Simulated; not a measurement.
# MoSr2O6Co, a composed functional: a self-consistent calculation at fixed positions

Program: an electronic-structure code (development build), plane waves with its own PAW datasets. The cell is a known structure type with other elements put in, at an estimated volume. It was generated, and needn't be a real material.

## Input

Lengths are in Å, energies in eV and positions fractional. Keys for the starting density, mixing and convergence are left out.

```yaml
crystal:
  lattice:
    - [0.0, 3.941394, 3.941394]
    - [3.941394, 0.0, 3.941394]
    - [3.941394, 3.941394, 0.0]
  atoms:
    - { symbol: Mo, position: [0.0, 0.0, 0.0] }
    - { symbol: Sr, position: [0.25, 0.25, 0.25] }
    - { symbol: Sr, position: [0.75, 0.75, 0.75] }
    - { symbol: O, position: [0.75, 0.25, 0.25] }
    - { symbol: O, position: [0.25, 0.75, 0.25] }
    - { symbol: O, position: [0.25, 0.75, 0.75] }
    - { symbol: O, position: [0.75, 0.25, 0.75] }
    - { symbol: O, position: [0.25, 0.25, 0.75] }
    - { symbol: O, position: [0.75, 0.75, 0.25] }
    - { symbol: Co, position: [0.5, 0.5, 0.5] }
kpoints:
  mp_grid: { grid: [4, 4, 4], shift: [0.0, 0.0, 0.0] }
magnetization:
  spin_polarized: false
scf:
  occupations: { method: fermi_dirac }
  lower_state_search: "off"
hamiltonian:
  pseudopotentials: { kind: paw }
  xc:
    exchange: { pbe: { weight: 1.0, kappa: 1.176, mu: 0.2089 } }
    correlation: pbesol
basis:
  ecutwfc: 420
```

## Result

- Free energy: -20609.2633 eV per cell, -2060.9263 eV per atom (its zero depends on the PAW datasets)
- Energy extrapolated to zero smearing: -20609.1786 eV per cell
- Valence electrons: 87
- k-points at the start of the run: 8
- Spin: not polarised

Electrons near each atom are the smooth valence density's integral over a sphere (radii in Å: Mo 1.40, Sr 1.40, O 0.95, Co 1.39). The spheres may overlap, only waves up to 11 Å⁻¹ are summed, and the values aren't ionic charges.

| Atom | Electrons |
|---|---|
| Mo 1 | 13.38 |
| Sr 2 | 8.03 |
| Sr 3 | 8.03 |
| O 4 | 5.71 |
| O 5 | 5.71 |
| O 6 | 5.71 |
| O 7 | 5.71 |
| O 8 | 5.71 |
| O 9 | 5.71 |
| Co 10 | 17.32 |

Long-wave Fourier components of the smooth valence density, as its integral over the cell times exp(-iG·r), in electrons:

| h k l | d, Å | Re | Im |
|---|---|---|---|
| 0 0 1 | 4.551 | -4.28 | 0.00 |
| 0 1 0 | 4.551 | -4.28 | 0.00 |
| 1 0 0 | 4.551 | -4.28 | 0.00 |
| 1 1 1 | 4.551 | -4.28 | 0.00 |
| 0 1 1 | 3.941 | 21.5 | 0.00 |
| 1 0 1 | 3.941 | 21.5 | 0.00 |
| 1 1 0 | 3.941 | 21.5 | 0.00 |
| 0 1 -1 | 2.787 | 18.8 | 0.00 |
| 1 0 -1 | 2.787 | 18.8 | 0.00 |
| 1 1 2 | 2.787 | 18.8 | 0.00 |
| 1 -1 0 | 2.787 | 18.8 | 0.00 |
| 1 2 1 | 2.787 | 18.8 | 0.00 |
| 2 1 1 | 2.787 | 18.8 | 0.00 |
| 0 1 2 | 2.377 | -5.23 | 0.00 |

This state isn't known to be the ground state.
